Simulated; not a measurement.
# Tb2O4, PBE +U: a self-consistent calculation at fixed positions

Program: an electronic-structure code (development build), plane waves with its own PAW datasets. The cell is a known structure type with other elements put in, at an estimated volume. It was generated, and needn't be a real material.

## Input

Lengths are in Å, energies in eV and positions fractional. Keys for the starting density, mixing and convergence are left out.

```yaml
crystal:
  lattice:
    - [2.58860002, 2.58860002, 0.0]
    - [-2.58860002, 2.58860002, 0.0]
    - [0.0, 0.0, 5.17720003]
  atoms:
    - { symbol: Tb, position: [0.0, 0.0, 0.0], spin: 7.0 }
    - { symbol: Tb, position: [0.5, 0.5, 0.5], spin: -7.0 }
    - { symbol: O, position: [0.5, 0.0, 0.25] }
    - { symbol: O, position: [0.0, 0.5, 0.75] }
    - { symbol: O, position: [0.5, 0.0, 0.75] }
    - { symbol: O, position: [0.0, 0.5, 0.25] }
kpoints:
  mp_grid: { grid: [5, 5, 4], shift: [0.5, 0.5, 0.5] }
magnetization:
  spin_polarized: true
scf:
  occupations: { method: gaussian, width: 0.0138 }
hamiltonian:
  pseudopotentials: { kind: paw }
  xc: pbe
  hubbard:
    projectors: all-electron-ortho-atomic
    sites: [{ species: Tb, l: f, u_eff: 3.58 }]
basis:
  ecutwfc: 420
```

## Result

- Free energy: -22163.0043 eV per cell, -3693.8340 eV per atom (its zero depends on the PAW datasets)
- Energy extrapolated to zero smearing: -22163.0043 eV per cell
- Valence electrons: 62
- k-points at the start of the run: 12
- Spin: collinear
- Total spin moment of the cell: about 0.0 μB

Electrons near each atom are the smooth valence density's integral over a sphere (radii in Å: Tb 1.40, O 0.95). The spheres may overlap, only waves up to 11 Å⁻¹ are summed, and the values aren't ionic charges. The spin moments are the program's own, from other spheres that don't overlap.

| Atom | Electrons | Spin moment, μB |
|---|---|---|
| Tb 1 | 16.97 | 6.38 |
| Tb 2 | 16.97 | -6.38 |
| O 3 | 5.76 | 0.00 |
| O 4 | 5.76 | 0.00 |
| O 5 | 5.76 | 0.00 |
| O 6 | 5.76 | 0.00 |

Long-wave Fourier components of the smooth valence density, as its integral over the cell times exp(-iG·r), in electrons:

| h k l | d, Å | Re | Im |
|---|---|---|---|
| 0 1 1 | 2.989 | 22.7 | 0.00 |
| 0 1 -1 | 2.989 | 22.7 | 0.00 |
| 1 0 1 | 2.989 | 22.7 | 0.00 |
| 1 0 -1 | 2.989 | 22.7 | 0.00 |
| 1 1 0 | 2.589 | 3.70 | 0.00 |
| 1 -1 0 | 2.589 | 3.70 | 0.00 |
| 0 0 2 | 2.589 | 3.69 | 0.00 |
| 2 0 0 | 1.830 | 23.7 | 0.00 |
| 0 2 0 | 1.830 | 23.7 | 0.00 |
| 1 1 2 | 1.830 | 23.7 | 0.00 |
| 1 1 -2 | 1.830 | 23.7 | 0.00 |
| 1 -1 2 | 1.830 | 23.7 | 0.00 |
| 1 -1 -2 | 1.830 | 23.7 | 0.00 |
| 1 -2 1 | 1.561 | 9.73 | 0.00 |

This state isn't known to be the ground state. An open f shell has many self-consistent states, and a run often ends in a higher one.
